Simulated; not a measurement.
# Ge2Au2Dy2, r2SCAN: a self-consistent calculation at fixed positions

Program: an electronic-structure code (development build), plane waves with its own PAW datasets. The cell matches entry 1510120 of the Crystallography Open Database, at 0.986 times its volume per atom.

## Input

Lengths are in Å, energies in eV and positions fractional. Keys for the starting density, mixing and convergence are left out.

```yaml
crystal:
  lattice:
    - [4.39061, 0.0, 0.0]
    - [-2.195305, 3.802382, 0.0]
    - [0.0, 0.0, 7.253315]
  atoms:
    - { symbol: Ge, position: [0.3333, 0.6667, 0.48] }
    - { symbol: Ge, position: [0.6666, 0.3333, 0.98] }
    - { symbol: Au, position: [0.3333, 0.6667, 0.046] }
    - { symbol: Au, position: [0.6666, 0.3333, 0.546] }
    - { symbol: Dy, position: [0.0, 0.0, 0.0] }
    - { symbol: Dy, position: [0.0, 0.0, 0.5] }
kpoints:
  mp_grid: { grid: [5, 5, 3], shift: [0.0, 0.0, 0.5] }
magnetization:
  spin_polarized: false
scf:
  occupations: { method: fermi_dirac }
  lower_state_search: standard
hamiltonian:
  pseudopotentials: { kind: paw }
  xc: r2scan
basis:
  ecutwfc: 500
```

## Result

- Free energy: -56155.6421 eV per cell, -9359.2737 eV per atom (its zero depends on the PAW datasets)
- Energy extrapolated to zero smearing: -56155.3464 eV per cell
- Valence electrons: 106
- k-points at the start of the run: 24
- Spin: not polarised

Electrons near each atom are the smooth valence density's integral over a sphere (radii in Å: Ge 1.40, Au 1.40, Dy 1.40). The spheres may overlap, only waves up to 11 Å⁻¹ are summed, and the values aren't ionic charges.

| Atom | Electrons |
|---|---|
| Ge 1 | 13.46 |
| Ge 2 | 13.46 |
| Au 3 | 18.38 |
| Au 4 | 18.38 |
| Dy 5 | 18.56 |
| Dy 6 | 18.56 |

Long-wave Fourier components of the smooth valence density, as its integral over the cell times exp(-iG·r), in electrons:

| h k l | d, Å | Re | Im |
|---|---|---|---|
| 0 1 0 | 3.802 | 4.21 | 0.00 |
| 1 0 0 | 3.802 | 4.19 | -0.01 |
| 1 -1 0 | 3.802 | 4.19 | -0.01 |
| 0 0 2 | 3.627 | 72.3 | -9.45 |
| 0 1 1 | 3.368 | 8.57 | 3.64 |
| 0 1 -1 | 3.368 | -8.57 | 3.64 |
| 1 0 1 | 3.368 | -8.56 | -3.64 |
| 1 0 -1 | 3.368 | 8.57 | -3.63 |
| 1 -1 1 | 3.368 | 8.56 | 3.64 |
| 1 -1 -1 | 3.368 | -8.57 | 3.63 |
| 0 1 2 | 2.624 | 5.87 | 3.34 |
| 0 1 -2 | 2.624 | 5.87 | -3.34 |
| 1 0 2 | 2.624 | 5.86 | 3.33 |
| 1 0 -2 | 2.624 | 5.87 | -3.34 |

This state isn't known to be the ground state.
